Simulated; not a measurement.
# SeCs2Br6, r2SCAN: a self-consistent calculation at fixed positions

Program: an electronic-structure code (development build), plane waves with its own PAW datasets. The cell is a slab in vacuum. It was generated, and needn't be a real material.

## Input

Lengths are in Å, energies in eV and positions fractional. Keys for the starting density, mixing and convergence are left out.

```yaml
crystal:
  lattice:
    - [7.166834, 0.0, 0.0]
    - [3.450405, -6.355264, 0.0]
    - [0.0, 0.0, 21.60516708]
  atoms:
    - { symbol: Se, position: [0.059417, 0.017856, 0.39342441] }
    - { symbol: Cs, position: [0.390701, 0.366339, 0.45847507] }
    - { symbol: Cs, position: [0.070521, 0.010793, 0.6027775] }
    - { symbol: Br, position: [0.558298, 0.511345, 0.59962248] }
    - { symbol: Br, position: [0.356418, 0.866986, 0.44831007] }
    - { symbol: Br, position: [0.900167, 0.848643, 0.44541762] }
    - { symbol: Br, position: [0.063738, 0.504924, 0.60546635] }
    - { symbol: Br, position: [0.886869, 0.342067, 0.4484912] }
    - { symbol: Br, position: [0.519966, 0.059976, 0.6065756] }
kpoints:
  mp_grid: { grid: [3, 3, 1], shift: [0.0, 0.5, 0.0] }
magnetization:
  spin_polarized: false
scf:
  occupations: { method: fermi_dirac }
  lower_state_search: "off"
hamiltonian:
  pseudopotentials: { kind: paw }
  xc: r2scan
efield:
  axis: 3
  dipole_correction: true
basis:
  ecutwfc: 500
```

## Result

- Free energy: -33611.9655 eV per cell, -3734.6628 eV per atom (its zero depends on the PAW datasets)
- Energy extrapolated to zero smearing: -33611.8211 eV per cell
- Valence electrons: 76
- k-points at the start of the run: 5
- Spin: not polarised

Electrons near each atom are the smooth valence density's integral over a sphere (radii in Å: Se 1.40, Cs 1.40, Br 1.40). The spheres may overlap, only waves up to 11 Å⁻¹ are summed, and the values aren't ionic charges.

| Atom | Electrons |
|---|---|
| Se 1 | 15.18 |
| Cs 2 | 6.69 |
| Cs 3 | 6.68 |
| Br 4 | 5.93 |
| Br 5 | 6.16 |
| Br 6 | 6.10 |
| Br 7 | 5.92 |
| Br 8 | 6.09 |
| Br 9 | 5.94 |

Long-wave Fourier components of the smooth valence density, as its integral over the cell times exp(-iG·r), in electrons:

| h k l | d, Å | Re | Im |
|---|---|---|---|
| 0 0 1 | 21.605 | -63.8 | -0.78 |
| 0 0 2 | 10.803 | 33.5 | 3.96 |
| 0 0 3 | 7.202 | 0.76 | -9.65 |
| 0 1 0 | 6.355 | 14.1 | -4.47 |
| 1 0 0 | 6.298 | 13.8 | -9.06 |
| 1 1 0 | 6.187 | 15.1 | -6.06 |
| 0 1 1 | 6.097 | -10.3 | -4.91 |
| 0 1 -1 | 6.097 | -11.1 | 12.4 |
| 1 0 1 | 6.047 | -12.6 | -1.29 |
| 1 0 -1 | 6.047 | -8.62 | 16.0 |
| 1 1 1 | 5.948 | -16.2 | -3.68 |
| 1 1 -1 | 5.948 | -8.29 | 12.8 |
| 0 1 2 | 5.478 | 1.82 | 11.4 |
| 0 1 -2 | 5.478 | 2.84 | -15.2 |

This state isn't known to be the ground state.
